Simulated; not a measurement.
# O4TbBi2Pd, r2SCAN: a self-consistent calculation at fixed positions

Program: an electronic-structure code (development build), plane waves with its own PAW datasets. The cell is a known structure type with other elements put in, at an estimated volume. It was generated, and needn't be a real material.

## Input

Lengths are in Å, energies in eV and positions fractional. Keys for the starting density, mixing and convergence are left out.

```yaml
crystal:
  lattice:
    - [3.695761, 0.0, 0.0]
    - [0.0, 3.695761, 0.0]
    - [0.0, 0.0, 9.04061]
  atoms:
    - { symbol: O, position: [0.5, 0.0, 0.855] }
    - { symbol: O, position: [0.0, 0.5, 0.855] }
    - { symbol: O, position: [0.5, 0.0, 0.145] }
    - { symbol: O, position: [0.0, 0.5, 0.145] }
    - { symbol: Tb, position: [0.0, 0.0, 0.0] }
    - { symbol: Bi, position: [0.5, 0.5, 0.7403] }
    - { symbol: Bi, position: [0.5, 0.5, 0.2597] }
    - { symbol: Pd, position: [0.0, 0.0, 0.5] }
kpoints:
  mp_grid: { grid: [5, 5, 2], shift: [0.0, 0.0, 0.5] }
magnetization:
  spin_polarized: false
scf:
  occupations: { method: fermi_dirac }
  lower_state_search: standard
hamiltonian:
  pseudopotentials: { kind: paw }
  xc: r2scan
basis:
  ecutwfc: 500
```

## Result

- Free energy: -44034.9453 eV per cell, -5504.3682 eV per atom (its zero depends on the PAW datasets)
- Energy extrapolated to zero smearing: -44034.8957 eV per cell
- Valence electrons: 91
- k-points at the start of the run: 25 (the crystal's symmetry wasn't imposed)
- Spin: not polarised

Electrons near each atom are the smooth valence density's integral over a sphere (radii in Å: O 0.95, Tb 1.40, Bi 1.40, Pd 1.40). The spheres may overlap, only waves up to 11 Å⁻¹ are summed, and the values aren't ionic charges.

| Atom | Electrons |
|---|---|
| O 1 | 5.86 |
| O 2 | 5.86 |
| O 3 | 5.86 |
| O 4 | 5.86 |
| Tb 5 | 17.16 |
| Bi 6 | 13.00 |
| Bi 7 | 13.00 |
| Pd 8 | 17.07 |

Long-wave Fourier components of the smooth valence density, as its integral over the cell times exp(-iG·r), in electrons:

| h k l | d, Å | Re | Im |
|---|---|---|---|
| 0 0 1 | 9.041 | 13.2 | 0.00 |
| 0 0 2 | 4.520 | 2.79 | 0.00 |
| 0 1 0 | 3.696 | 7.97 | 0.00 |
| 1 0 0 | 3.696 | 7.97 | 0.00 |
| 0 1 1 | 3.421 | 1.13 | 0.00 |
| 0 1 -1 | 3.421 | 1.13 | 0.00 |
| 1 0 1 | 3.421 | 1.14 | 0.00 |
| 1 0 -1 | 3.421 | 1.13 | 0.00 |
| 0 0 3 | 3.014 | -13.9 | 0.00 |
| 0 1 2 | 2.861 | 37.3 | 0.00 |
| 0 1 -2 | 2.861 | 37.3 | 0.00 |
| 1 0 2 | 2.861 | 37.3 | 0.00 |
| 1 0 -2 | 2.861 | 37.3 | 0.00 |
| 1 1 0 | 2.613 | 17.6 | 0.00 |

This state isn't known to be the ground state.
